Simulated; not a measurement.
# SnK2Cl6Br, r2SCAN: a self-consistent calculation at fixed positions

Program: an electronic-structure code (development build), plane waves with its own PAW datasets. The cell is a crystal's, with a point defect. It was generated, and needn't be a real material.

## Input

Lengths are in Å, energies in eV and positions fractional. Keys for the starting density, mixing and convergence are left out.

```yaml
crystal:
  lattice:
    - [0.000672, 5.168405, 5.14673]
    - [5.154759, 0.003057, 5.144345]
    - [5.154635, 5.165896, 0.003181]
  atoms:
    - { symbol: Sn, position: [0.983062, 0.026492, 0.994199] }
    - { symbol: K, position: [0.252426, 0.250852, 0.25902] }
    - { symbol: K, position: [0.752999, 0.741695, 0.769611] }
    - { symbol: Cl, position: [0.767432, 0.240504, 0.256212] }
    - { symbol: Cl, position: [0.233418, 0.789497, 0.228534] }
    - { symbol: Cl, position: [0.246917, 0.750505, 0.746391] }
    - { symbol: Cl, position: [0.753119, 0.22592, 0.771924] }
    - { symbol: Cl, position: [0.248211, 0.258977, 0.748275] }
    - { symbol: Cl, position: [0.762879, 0.748461, 0.259172] }
    - { symbol: Br, position: [0.530872, 0.551538, 0.562946] }
kpoints:
  mp_grid: { grid: [3, 3, 3], shift: [0.0, 0.0, 0.0] }
magnetization:
  spin_polarized: false
scf:
  occupations: { method: fermi_dirac, width: 0.0541 }
  lower_state_search: "off"
hamiltonian:
  pseudopotentials: { kind: paw }
  xc: r2scan
basis:
  ecutwfc: 500
```

## Result

- Free energy: -18426.8172 eV per cell, -1842.6817 eV per atom (its zero depends on the PAW datasets)
- Energy extrapolated to zero smearing: -18426.8044 eV per cell
- Valence electrons: 81
- k-points at the start of the run: 14
- Spin: not polarised

Electrons near each atom are the smooth valence density's integral over a sphere (radii in Å: Sn 1.40, K 1.40, Cl 1.28, Br 1.40). The spheres may overlap, only waves up to 11 Å⁻¹ are summed, and the values aren't ionic charges.

| Atom | Electrons |
|---|---|
| Sn 1 | 12.27 |
| K 2 | 7.77 |
| K 3 | 7.77 |
| Cl 4 | 6.23 |
| Cl 5 | 6.24 |
| Cl 6 | 6.40 |
| Cl 7 | 6.37 |
| Cl 8 | 6.21 |
| Cl 9 | 6.33 |
| Br 10 | 6.51 |

Long-wave Fourier components of the smooth valence density, as its integral over the cell times exp(-iG·r), in electrons:

| h k l | d, Å | Re | Im |
|---|---|---|---|
| 1 1 1 | 5.955 | 8.01 | 3.83 |
| 1 0 0 | 5.954 | 8.33 | 2.21 |
| 0 1 0 | 5.950 | 8.26 | -0.28 |
| 0 0 1 | 5.950 | 7.96 | 2.39 |
| 1 0 1 | 5.166 | 12.7 | -1.41 |
| 0 1 1 | 5.154 | 12.2 | -5.12 |
| 1 1 0 | 5.144 | 12.6 | -2.83 |
| 1 1 2 | 3.649 | 12.8 | -5.95 |
| 1 -1 0 | 3.648 | 15.9 | 2.28 |
| 2 1 1 | 3.647 | 13.6 | -3.55 |
| 0 1 -1 | 3.643 | 15.9 | 0.45 |
| 1 2 1 | 3.641 | 12.9 | -5.48 |
| 1 0 -1 | 3.641 | 15.7 | 3.07 |
| 2 1 2 | 3.114 | 6.79 | 3.72 |

This state isn't known to be the ground state.
